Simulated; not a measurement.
# O8Br2Gd2Bi4As, r2SCAN: a self-consistent calculation at fixed positions

Program: an electronic-structure code (development build), plane waves with its own PAW datasets. The cell is a crystal's, with a point defect. It was generated, and needn't be a real material.

## Input

Lengths are in Å, energies in eV and positions fractional. Keys for the starting density, mixing and convergence are left out.

```yaml
crystal:
  lattice:
    - [8.264103, -0.05446, 0.03827]
    - [-0.02723, 4.01805, 0.008937]
    - [4.177101, -0.006189, 9.155569]
  atoms:
    - { symbol: O, position: [0.328098, 0.001614, 0.84759] }
    - { symbol: O, position: [0.819986, 0.00379, 0.848514] }
    - { symbol: O, position: [0.081371, 0.491808, 0.843774] }
    - { symbol: O, position: [0.573953, 0.498775, 0.850059] }
    - { symbol: O, position: [0.168853, 0.004852, 0.153735] }
    - { symbol: O, position: [0.668211, 0.990146, 0.158881] }
    - { symbol: O, position: [0.424009, 0.490774, 0.14968] }
    - { symbol: O, position: [0.921653, 0.503092, 0.156806] }
    - { symbol: Br, position: [0.246305, 0.99561, 0.498061] }
    - { symbol: Br, position: [0.742735, 0.996451, 0.50444] }
    - { symbol: Gd, position: [0.998776, 0.000662, 0.001205], spin: 7.0 }
    - { symbol: Gd, position: [0.500568, 0.997395, 0.001482], spin: 7.0 }
    - { symbol: Bi, position: [0.385403, 0.496441, 0.724972] }
    - { symbol: Bi, position: [0.889598, 0.503616, 0.726668] }
    - { symbol: Bi, position: [0.110331, 0.4911, 0.276175] }
    - { symbol: Bi, position: [0.611296, 0.505039, 0.272536] }
    - { symbol: As, position: [0.032654, 0.035495, 0.443692] }
kpoints:
  mp_grid: { grid: [3, 5, 2], shift: [0.0, 0.0, 0.5] }
magnetization:
  spin_polarized: true
scf:
  occupations: { method: fermi_dirac }
hamiltonian:
  pseudopotentials: { kind: paw }
  xc: r2scan
basis:
  ecutwfc: 500
```

## Result

- Free energy: -83339.9759 eV per cell, -4902.3515 eV per atom (its zero depends on the PAW datasets)
- Energy extrapolated to zero smearing: -83339.9241 eV per cell
- Valence electrons: 173
- k-points at the start of the run: 15
- Spin: collinear
- Total spin moment of the cell: about 13.8 μB

Electrons near each atom are the smooth valence density's integral over a sphere (radii in Å: O 0.95, Br 1.40, Gd 1.40, Bi 1.40, As 1.40). The spheres may overlap, only waves up to 11 Å⁻¹ are summed, and the values aren't ionic charges. The spin moments are the program's own, from other spheres that don't overlap.

| Atom | Electrons | Spin moment, μB |
|---|---|---|
| O 1 | 5.65 | -0.01 |
| O 2 | 5.66 | -0.02 |
| O 3 | 5.66 | -0.01 |
| O 4 | 5.64 | -0.01 |
| O 5 | 5.68 | -0.03 |
| O 6 | 5.68 | -0.01 |
| O 7 | 5.65 | -0.01 |
| O 8 | 5.65 | -0.01 |
| Br 9 | 6.47 | -0.01 |
| Br 10 | 6.31 | -0.01 |
| Gd 11 | 15.55 | 6.90 |
| Gd 12 | 15.59 | 6.89 |
| Bi 13 | 12.60 | 0.00 |
| Bi 14 | 12.62 | 0.00 |
| Bi 15 | 12.91 | -0.01 |
| Bi 16 | 12.63 | 0.00 |
| As 17 | 15.05 | -0.03 |

Long-wave Fourier components of the smooth valence density, as its integral over the cell times exp(-iG·r), in electrons:

| h k l | d, Å | Re | Im |
|---|---|---|---|
| 0 0 1 | 9.136 | 25.7 | -5.31 |
| 1 0 1 | 7.556 | -13.9 | -1.80 |
| 1 0 0 | 7.502 | 13.3 | -2.89 |
| 1 0 2 | 4.925 | 10.7 | 6.26 |
| 1 0 -1 | 4.880 | -11.6 | 6.97 |
| 0 0 2 | 4.568 | -10.5 | 7.68 |
| 2 0 1 | 4.132 | -18.0 | -0.08 |
| 0 1 0 | 4.018 | 5.64 | -3.00 |
| 2 0 2 | 3.778 | 33.3 | 2.52 |
| 2 0 0 | 3.751 | 33.8 | -5.63 |
| 0 1 1 | 3.684 | 11.3 | -2.08 |
| 0 1 -1 | 3.672 | 12.7 | 6.18 |
| 1 -1 1 | 3.563 | -9.68 | -4.73 |
| 1 -1 0 | 3.563 | 12.1 | 1.37 |

This state isn't known to be the ground state.
